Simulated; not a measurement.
# Se4Pr2Rb2, PBE +U: a self-consistent calculation at fixed positions

Program: an electronic-structure code (development build), plane waves with its own PAW datasets. The cell matches entry 4318771 of the Crystallography Open Database, at 1.047 times its volume per atom.

## Input

Lengths are in Å, energies in eV and positions fractional. Keys for the starting density, mixing and convergence are left out.

```yaml
crystal:
  lattice:
    - [4.42009819, 2.55194558, 16.01529006]
    - [-2.2100491, 1.27597279, 8.00764503]
    - [0.0, -2.55194558, 8.00764503]
  atoms:
    - { symbol: Se, position: [0.117105, 0.23421, 0.23421] }
    - { symbol: Se, position: [0.617105, 0.23421, 0.23421] }
    - { symbol: Se, position: [0.382895, 0.76579, 0.76579] }
    - { symbol: Se, position: [0.882895, 0.76579, 0.76579] }
    - { symbol: Pr, position: [0.25, 0.5, 0.5], spin: 2.0 }
    - { symbol: Pr, position: [0.75, 0.5, 0.5], spin: 2.0 }
    - { symbol: Rb, position: [0.0, 0.0, 0.0] }
    - { symbol: Rb, position: [0.5, 0.0, 0.0] }
kpoints:
  mp_grid: { grid: [3, 5, 5], shift: [0.5, 0.0, 0.0] }
magnetization:
  spin_polarized: true
scf:
  occupations: { method: fermi_dirac }
hamiltonian:
  pseudopotentials: { kind: paw }
  xc: pbe
  hubbard:
    projectors: all-electron-ortho-atomic
    sites: [{ species: Pr, l: f, u: 4.73, j: 0.69 }]
basis:
  ecutwfc: 420
```

## Result

- Free energy: -42293.6703 eV per cell, -5286.7088 eV per atom (its zero depends on the PAW datasets)
- Energy extrapolated to zero smearing: -42293.6701 eV per cell
- Valence electrons: 108
- k-points at the start of the run: 38 (the crystal's symmetry wasn't imposed)
- Spin: collinear
- Total spin moment of the cell: about 4.0 μB

Electrons near each atom are the smooth valence density's integral over a sphere (radii in Å: Se 1.40, Pr 1.40, Rb 1.40). The spheres may overlap, only waves up to 11 Å⁻¹ are summed, and the values aren't ionic charges. The spin moments are the program's own, from other spheres that don't overlap.

| Atom | Electrons | Spin moment, μB |
|---|---|---|
| Se 1 | 15.09 | -0.03 |
| Se 2 | 15.09 | -0.03 |
| Se 3 | 15.09 | -0.03 |
| Se 4 | 15.09 | -0.03 |
| Pr 5 | 10.29 | 2.01 |
| Pr 6 | 10.29 | 2.01 |
| Rb 7 | 7.46 | 0.00 |
| Rb 8 | 7.46 | 0.00 |

Long-wave Fourier components of the smooth valence density, as its integral over the cell times exp(-iG·r), in electrons:

| h k l | d, Å | Re | Im |
|---|---|---|---|
| 2 1 1 | 8.008 | -24.6 | 0.00 |
| 4 2 2 | 4.004 | -16.0 | 0.00 |
| 0 0 1 | 3.780 | 1.17 | 0.00 |
| 0 1 0 | 3.780 | 1.17 | 0.00 |
| 2 0 0 | 3.780 | 1.17 | 0.00 |
| 2 1 0 | 3.647 | -23.7 | 0.00 |
| 2 0 1 | 3.647 | -23.7 | 0.00 |
| 0 1 1 | 3.647 | -23.8 | 0.00 |
| 2 1 2 | 3.228 | 63.7 | 0.00 |
| 2 2 1 | 3.228 | 63.7 | 0.00 |
| 4 1 1 | 3.228 | 63.7 | 0.00 |
| 4 2 1 | 2.994 | 18.0 | 0.00 |
| 4 1 2 | 2.994 | 18.0 | 0.00 |
| 2 2 2 | 2.994 | 18.0 | 0.00 |

This state isn't known to be the ground state. An open f shell has many self-consistent states, and a run often ends in a higher one.
